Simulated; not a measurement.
# In2ZnLa6, r2SCAN: a self-consistent calculation at fixed positions

Program: an electronic-structure code (development build), plane waves with its own PAW datasets. The cell is a known structure type with other elements put in, at an estimated volume. It was generated, and needn't be a real material.

## Input

Lengths are in Å, energies in eV and positions fractional. Keys for the starting density, mixing and convergence are left out.

```yaml
crystal:
  lattice:
    - [0.0, 6.016122, 0.0]
    - [5.5382, -3.008061, 0.0]
    - [1.437514, 0.0, -10.138528]
  atoms:
    - { symbol: In, position: [0.14474, 0.28948, 0.75097] }
    - { symbol: In, position: [0.85526, 0.71052, 0.24903] }
    - { symbol: Zn, position: [0.0, 0.0, 0.0] }
    - { symbol: La, position: [0.4703, 0.9406, 0.7247] }
    - { symbol: La, position: [0.5297, 0.0594, 0.2753] }
    - { symbol: La, position: [0.2926, 0.5852, 0.0705] }
    - { symbol: La, position: [0.7074, 0.4148, 0.9295] }
    - { symbol: La, position: [0.1736, 0.3472, 0.4092] }
    - { symbol: La, position: [0.8264, 0.6528, 0.5908] }
kpoints:
  mp_grid: { grid: [4, 4, 2], shift: [0.0, 0.0, 0.0] }
magnetization:
  spin_polarized: false
scf:
  occupations: { method: cold, width: 0.1542 }
  lower_state_search: "off"
hamiltonian:
  pseudopotentials: { kind: paw }
  xc: r2scan
basis:
  ecutwfc: 500
```

## Result

- Free energy: -52138.4723 eV per cell, -5793.1636 eV per atom (its zero depends on the PAW datasets)
- Energy extrapolated to zero smearing: -52138.4656 eV per cell
- Valence electrons: 104
- k-points at the start of the run: 14
- Spin: not polarised

Electrons near each atom are the smooth valence density's integral over a sphere (radii in Å: In 1.40, Zn 1.40, La 1.40). The spheres may overlap, only waves up to 11 Å⁻¹ are summed, and the values aren't ionic charges.

| Atom | Electrons |
|---|---|
| In 1 | 11.42 |
| In 2 | 11.42 |
| Zn 3 | 11.01 |
| La 4 | 8.12 |
| La 5 | 8.12 |
| La 6 | 8.19 |
| La 7 | 8.19 |
| La 8 | 8.14 |
| La 9 | 8.14 |

Long-wave Fourier components of the smooth valence density, as its integral over the cell times exp(-iG·r), in electrons:

| h k l | d, Å | Re | Im |
|---|---|---|---|
| 0 0 1 | 10.139 | 9.84 | 0.00 |
| 0 1 0 | 5.483 | -2.46 | 0.00 |
| 1 0 0 | 5.275 | 11.9 | 0.00 |
| 1 -1 0 | 5.275 | 11.9 | 0.00 |
| 0 1 1 | 5.134 | 16.0 | 0.00 |
| 0 0 2 | 5.069 | -9.16 | 0.00 |
| 1 0 1 | 4.814 | 10.2 | 0.00 |
| 1 -1 -1 | 4.814 | 10.2 | 0.00 |
| 0 1 -1 | 4.563 | -7.63 | 0.00 |
| 1 0 -1 | 4.555 | -2.45 | 0.00 |
| 1 -1 1 | 4.555 | -2.45 | 0.00 |
| 0 1 2 | 4.014 | 9.68 | 0.00 |
| 1 0 2 | 3.785 | 8.86 | 0.00 |
| 1 -1 -2 | 3.785 | 8.86 | 0.00 |

This state isn't known to be the ground state.
